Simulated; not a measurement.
# Au5Ba, PBE: a self-consistent calculation at fixed positions

Program: an electronic-structure code (development build), plane waves with its own PAW datasets. The cell is strained, with displaced atoms. It was generated, and needn't be a real material.

## Input

Lengths are in Å, energies in eV and positions fractional. Keys for the starting density, mixing and convergence are left out.

```yaml
crystal:
  lattice:
    - [2.867708, 4.964092, -0.003801]
    - [-2.863734, 4.961798, -0.003406]
    - [-0.000315, -0.003322, 4.576789]
  atoms:
    - { symbol: Au, position: [0.32181, 0.332354, 0.033101] }
    - { symbol: Au, position: [0.739179, 0.670023, 0.022189] }
    - { symbol: Ba, position: [0.025583, 0.955172, 0.008403] }
    - { symbol: Au, position: [0.503581, 0.515718, 0.507597] }
    - { symbol: Au, position: [0.508468, 0.022792, 0.524343] }
    - { symbol: Au, position: [0.989582, 0.515094, 0.546884] }
kpoints:
  mp_grid: { grid: [4, 4, 4], shift: [0.0, 0.0, 0.5] }
magnetization:
  spin_polarized: false
scf:
  occupations: { method: fermi_dirac }
  lower_state_search: "off"
hamiltonian:
  pseudopotentials: { kind: paw }
  xc: pbe
basis:
  ecutwfc: 420
```

## Result

- Free energy: -71697.9459 eV per cell, -11949.6577 eV per atom (its zero depends on the PAW datasets)
- Energy extrapolated to zero smearing: -71697.8905 eV per cell
- Valence electrons: 105
- k-points at the start of the run: 32
- Spin: not polarised

Electrons near each atom are the smooth valence density's integral over a sphere (radii in Å: Au 1.40, Ba 1.40). The spheres may overlap, only waves up to 11 Å⁻¹ are summed, and the values aren't ionic charges.

| Atom | Electrons |
|---|---|
| Au 1 | 17.91 |
| Au 2 | 17.99 |
| Ba 3 | 7.42 |
| Au 4 | 17.81 |
| Au 5 | 17.86 |
| Au 6 | 17.99 |

Long-wave Fourier components of the smooth valence density, as its integral over the cell times exp(-iG·r), in electrons:

| h k l | d, Å | Re | Im |
|---|---|---|---|
| 1 0 0 | 4.965 | -17.4 | 2.73 |
| 1 1 0 | 4.963 | -31.4 | 6.91 |
| 0 1 0 | 4.962 | -25.0 | 2.71 |
| 0 0 1 | 4.577 | -8.83 | 1.89 |
| 1 1 -1 | 3.367 | -2.59 | 4.98 |
| 1 0 -1 | 3.367 | 12.0 | -3.28 |
| 0 1 -1 | 3.365 | 4.89 | 1.17 |
| 1 0 1 | 3.364 | 10.0 | 1.18 |
| 0 1 1 | 3.363 | 3.25 | 0.32 |
| 1 1 1 | 3.362 | -0.92 | 0.46 |
| 2 1 0 | 2.866 | 9.30 | -9.04 |
| 1 -1 0 | 2.866 | 13.0 | -7.24 |
| 1 2 0 | 2.865 | 13.4 | 1.58 |
| 2 0 0 | 2.483 | 15.3 | 5.37 |

This state isn't known to be the ground state.
